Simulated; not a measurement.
# La2, a composed functional with spin-orbit coupling: a self-consistent calculation at fixed positions

Program: an electronic-structure code (development build), plane waves with its own PAW datasets. The cell is a known structure type with other elements put in, at an estimated volume. It was generated, and needn't be a real material.

## Input

Lengths are in Å, energies in eV and positions fractional. Keys for the starting density, mixing and convergence are left out.

```yaml
crystal:
  lattice:
    - [4.341628, 0.0, 0.0]
    - [-2.170814, 3.759967, 0.0]
    - [0.0, 0.0, 7.107653]
  atoms:
    - { symbol: La, position: [0.33333, 0.66667, 0.25] }
    - { symbol: La, position: [0.66666, 0.33333, 0.75] }
kpoints:
  mp_grid: { grid: [3, 3, 2], shift: [0, 0, 0] }
magnetization:
  noncollinear: true
  spin_orbit: true
scf:
  occupations: { method: fermi_dirac }
hamiltonian:
  pseudopotentials: { kind: paw_fr }
  xc:
    exchange: pbe
    correlation: pbe
    exx: { coeff: 0.191, omega: 0.333 }
basis:
  ecutwfc: 420
```

## Result

The hybrid ran on the mesh above. Its free energy and density were then corrected to a 5×5×3 mesh, by adding the change that a PBE run showed between the two meshes.

- Free energy: -12506.2606 eV per cell, -6253.1303 eV per atom (its zero depends on the PAW datasets)
- Valence electrons: 22
- k-points at the start of the run: 6
- Spin: spinor wavefunctions, with every site's spin moment under 0.01 μB

Electrons near each atom are the smooth valence density's integral over a sphere (radii in Å: La 1.40). The spheres may overlap, only waves up to 11 Å⁻¹ are summed, and the values aren't ionic charges.

| Atom | Electrons |
|---|---|
| La 1 | 8.02 |
| La 2 | 8.02 |

Long-wave Fourier components of the smooth valence density, as its integral over the cell times exp(-iG·r), in electrons:

| h k l | d, Å | Re | Im |
|---|---|---|---|
| 1 0 0 | 3.760 | -5.33 | 0.00 |
| 1 -1 0 | 3.760 | -5.33 | 0.00 |
| 0 1 0 | 3.760 | -5.33 | 0.00 |
| 0 0 2 | 3.554 | -9.93 | 0.00 |
| 1 0 1 | 3.324 | -7.86 | 0.00 |
| 1 0 -1 | 3.324 | 7.86 | 0.00 |
| 1 -1 1 | 3.324 | 7.86 | 0.00 |
| 1 -1 -1 | 3.324 | -7.86 | 0.00 |
| 0 1 1 | 3.324 | 7.86 | 0.00 |
| 0 1 -1 | 3.324 | -7.86 | 0.00 |
| 1 0 2 | 2.583 | 3.09 | 0.00 |
| 1 0 -2 | 2.583 | 3.09 | 0.00 |
| 1 -1 2 | 2.583 | 3.09 | 0.00 |
| 1 -1 -2 | 2.583 | 3.09 | 0.00 |

This state isn't known to be the ground state.
